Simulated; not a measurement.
# ScB12, r2SCAN: a self-consistent calculation at fixed positions

Program: an electronic-structure code (development build), plane waves with its own PAW datasets. The cell is disordered. It was generated, and needn't be a real material.

## Input

Lengths are in Å, energies in eV and positions fractional. Keys for the starting density, mixing and convergence are left out.

```yaml
crystal:
  lattice:
    - [4.432485, 1.118348, 0.185409]
    - [0.884649, 5.308405, -0.064779]
    - [0.685061, -0.527772, 4.601459]
  atoms:
    - { symbol: Sc, position: [0.83828, 0.246817, 0.812432] }
    - { symbol: B, position: [0.412318, 0.733696, 0.276457] }
    - { symbol: B, position: [0.808567, 0.458175, 0.308085] }
    - { symbol: B, position: [0.742405, 0.861385, 0.085955] }
    - { symbol: B, position: [0.668432, 0.176194, 0.357481] }
    - { symbol: B, position: [0.46882, 0.652183, 0.650051] }
    - { symbol: B, position: [0.736868, 0.833224, 0.69448] }
    - { symbol: B, position: [0.356341, 0.411795, 0.19447] }
    - { symbol: B, position: [0.00264, 0.722967, 0.34165] }
    - { symbol: B, position: [0.135661, 0.514872, 0.64906] }
    - { symbol: B, position: [0.393758, 0.111152, 0.946636] }
    - { symbol: B, position: [0.376231, 0.048423, 0.512215] }
    - { symbol: B, position: [0.098681, 0.053076, 0.207192] }
kpoints:
  mp_grid: { grid: [5, 4, 4], shift: [0.5, 0.5, 0.5] }
magnetization:
  spin_polarized: false
scf:
  occupations: { method: fermi_dirac, width: 0.0204 }
  lower_state_search: "off"
hamiltonian:
  pseudopotentials: { kind: paw }
  xc: r2scan
basis:
  ecutwfc: 500
```

## Result

- Free energy: -4008.4602 eV per cell, -308.3431 eV per atom (its zero depends on the PAW datasets)
- Energy extrapolated to zero smearing: -4008.4579 eV per cell
- Valence electrons: 47
- k-points at the start of the run: 40
- Spin: not polarised

Electrons near each atom are the smooth valence density's integral over a sphere (radii in Å: Sc 1.40, B 1.15). The spheres may overlap, only waves up to 11 Å⁻¹ are summed, and the values aren't ionic charges.

| Atom | Electrons |
|---|---|
| Sc 1 | 9.99 |
| B 2 | 3.32 |
| B 3 | 2.97 |
| B 4 | 3.06 |
| B 5 | 3.31 |
| B 6 | 2.97 |
| B 7 | 3.35 |
| B 8 | 3.17 |
| B 9 | 3.36 |
| B 10 | 2.73 |
| B 11 | 3.15 |
| B 12 | 3.02 |
| B 13 | 3.14 |

Long-wave Fourier components of the smooth valence density, as its integral over the cell times exp(-iG·r), in electrons:

| h k l | d, Å | Re | Im |
|---|---|---|---|
| 0 1 0 | 4.855 | 1.42 | -5.15 |
| 0 0 1 | 4.553 | -0.59 | 1.43 |
| 1 1 0 | 4.098 | 3.26 | -2.18 |
| 1 0 0 | 4.098 | 0.68 | 6.01 |
| 0 1 -1 | 3.661 | -3.13 | -4.14 |
| 1 0 1 | 3.429 | -3.71 | 4.34 |
| 1 1 1 | 3.146 | 4.02 | 1.22 |
| 0 1 1 | 3.061 | 6.46 | -3.78 |
| 1 1 -1 | 2.955 | -1.56 | -2.75 |
| 1 0 -1 | 2.768 | 5.42 | -0.22 |
| 1 2 0 | 2.632 | -4.56 | -5.79 |
| 1 -1 0 | 2.631 | -4.28 | 3.13 |
| 1 -1 1 | 2.549 | -3.93 | -2.75 |
| 0 2 0 | 2.427 | -4.97 | -1.68 |

This state isn't known to be the ground state.
